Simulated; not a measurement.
# O6Co2Ba, PBEsol: a self-consistent calculation at fixed positions

Program: an electronic-structure code (development build), plane waves with its own PAW datasets. The cell is a crystal's, with a point defect. It was generated, and needn't be a real material.

## Input

Lengths are in Å, energies in eV and positions fractional. Keys for the starting density, mixing and convergence are left out.

```yaml
crystal:
  lattice:
    - [2.785873, 5.077768, 0.096832]
    - [-2.709863, 5.033883, -0.036442]
    - [0.112191, 0.029351, 4.479427]
  atoms:
    - { symbol: O, position: [0.310411, 0.848253, 0.500307] }
    - { symbol: O, position: [0.857642, 0.843489, 0.509775] }
    - { symbol: O, position: [0.857185, 0.294764, 0.512843] }
    - { symbol: Co, position: [0.981466, 0.002421, 0.265804] }
    - { symbol: Co, position: [0.001718, 0.00081, 0.74805] }
    - { symbol: Ba, position: [0.6521, 0.683832, 0.992173] }
    - { symbol: O, position: [0.724469, 0.135729, 0.990315] }
    - { symbol: O, position: [0.141051, 0.160266, 0.003724] }
    - { symbol: O, position: [0.143925, 0.686601, 0.023947] }
kpoints:
  mp_grid: { grid: [4, 4, 4], shift: [0.0, 0.0, 0.5] }
magnetization:
  spin_polarized: false
scf:
  occupations: { method: methfessel_paxton, width: 0.0226 }
  lower_state_search: "off"
hamiltonian:
  pseudopotentials: { kind: paw }
  xc: pbesol
basis:
  ecutwfc: 420
```

## Result

- Free energy: -19407.9328 eV per cell, -2156.4370 eV per atom (its zero depends on the PAW datasets)
- Energy extrapolated to zero smearing: -19407.9326 eV per cell
- Valence electrons: 80
- k-points at the start of the run: 32
- Spin: not polarised

Electrons near each atom are the smooth valence density's integral over a sphere (radii in Å: O 0.95, Co 1.39, Ba 1.40). The spheres may overlap, only waves up to 11 Å⁻¹ are summed, and the values aren't ionic charges.

| Atom | Electrons |
|---|---|
| O 1 | 5.55 |
| O 2 | 5.57 |
| O 3 | 5.62 |
| Co 4 | 18.90 |
| Co 5 | 19.07 |
| Ba 6 | 7.34 |
| O 7 | 5.68 |
| O 8 | 5.51 |
| O 9 | 5.52 |

Long-wave Fourier components of the smooth valence density, as its integral over the cell times exp(-iG·r), in electrons:

| h k l | d, Å | Re | Im |
|---|---|---|---|
| 1 1 0 | 5.055 | 35.1 | -4.29 |
| 1 0 0 | 4.855 | 36.2 | 6.85 |
| 0 1 0 | 4.795 | 35.6 | 5.40 |
| 0 0 1 | 4.475 | 4.19 | 0.52 |
| 1 0 1 | 3.374 | -2.81 | -2.49 |
| 1 1 1 | 3.371 | -1.64 | 2.82 |
| 0 1 -1 | 3.334 | -3.89 | -3.12 |
| 1 1 -1 | 3.331 | -5.64 | 2.79 |
| 1 0 -1 | 3.213 | -2.71 | -2.38 |
| 0 1 1 | 3.212 | -2.62 | -2.31 |
| 2 1 0 | 2.892 | 19.7 | 4.36 |
| 1 2 0 | 2.853 | 19.2 | -0.46 |
| 1 -1 0 | 2.745 | 19.1 | 3.91 |
| 2 2 0 | 2.527 | 9.28 | 3.96 |

This state isn't known to be the ground state.
